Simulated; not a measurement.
# Be2Cd2Sb2, a composed functional: a self-consistent calculation at fixed positions

Program: an electronic-structure code (development build), plane waves with its own PAW datasets. The cell is a known structure type with other elements put in, then strained and with its atoms displaced. It was generated, and needn't be a real material.

## Input

Lengths are in Å, energies in eV and positions fractional. Keys for the starting density, mixing and convergence are left out.

```yaml
crystal:
  lattice:
    - [4.470363, -0.026796, 0.01821]
    - [-2.258387, 3.926001, -0.039552]
    - [0.029542, -0.057036, 7.250658]
  atoms:
    - { symbol: Be, position: [0.408529, 0.714985, 0.996254] }
    - { symbol: Be, position: [0.709636, 0.346738, 0.525435] }
    - { symbol: Cd, position: [0.073745, 0.018157, 0.137934] }
    - { symbol: Cd, position: [0.01944, 0.048142, 0.674508] }
    - { symbol: Sb, position: [0.295355, 0.608148, 0.374217] }
    - { symbol: Sb, position: [0.678074, 0.299439, 0.89949] }
kpoints:
  mp_grid: { grid: [3, 3, 2], shift: [0, 0, 0] }
magnetization:
  spin_polarized: false
scf:
  occupations: { method: fermi_dirac, width: 0.026 }
hamiltonian:
  pseudopotentials: { kind: paw }
  xc:
    exchange: pbe
    correlation: pbe
    exx: { coeff: 0.106, omega: 0.137 }
basis:
  ecutwfc: 420
```

## Result

The hybrid ran on the mesh above. Its free energy and density were then corrected to a 5×5×3 mesh, by adding the change that a PBE run showed between the two meshes.

- Free energy: -29667.7323 eV per cell, -4944.6221 eV per atom (its zero depends on the PAW datasets)
- Valence electrons: 74
- k-points at the start of the run: 10
- Spin: not polarised

Electrons near each atom are the smooth valence density's integral over a sphere (radii in Å: Be 1.31, Cd 1.40, Sb 1.40). The spheres may overlap, only waves up to 11 Å⁻¹ are summed, and the values aren't ionic charges.

| Atom | Electrons |
|---|---|
| Be 1 | 1.63 |
| Be 2 | 1.52 |
| Cd 3 | 18.77 |
| Cd 4 | 18.73 |
| Sb 5 | 13.10 |
| Sb 6 | 13.20 |

Long-wave Fourier components of the smooth valence density, as its integral over the cell times exp(-iG·r), in electrons:

| h k l | d, Å | Re | Im |
|---|---|---|---|
| 0 0 1 | 7.250 | 4.91 | 1.00 |
| 0 1 0 | 3.912 | 18.0 | -9.69 |
| 1 -1 0 | 3.901 | 17.1 | 0.13 |
| 1 0 0 | 3.862 | 20.6 | -9.06 |
| 0 0 2 | 3.625 | -6.64 | -7.30 |
| 0 1 -1 | 3.465 | -6.39 | -14.8 |
| 1 -1 1 | 3.457 | 3.86 | -14.5 |
| 0 1 1 | 3.421 | 18.8 | -4.78 |
| 1 -1 -1 | 3.414 | -4.98 | -15.8 |
| 1 0 -1 | 3.409 | 15.2 | 6.98 |
| 1 0 1 | 3.407 | -15.5 | 11.6 |
| 0 1 -2 | 2.680 | -7.55 | 30.4 |
| 1 -1 2 | 2.675 | -15.6 | -32.2 |
| 1 0 -2 | 2.644 | -4.42 | 30.3 |

This state isn't known to be the ground state.
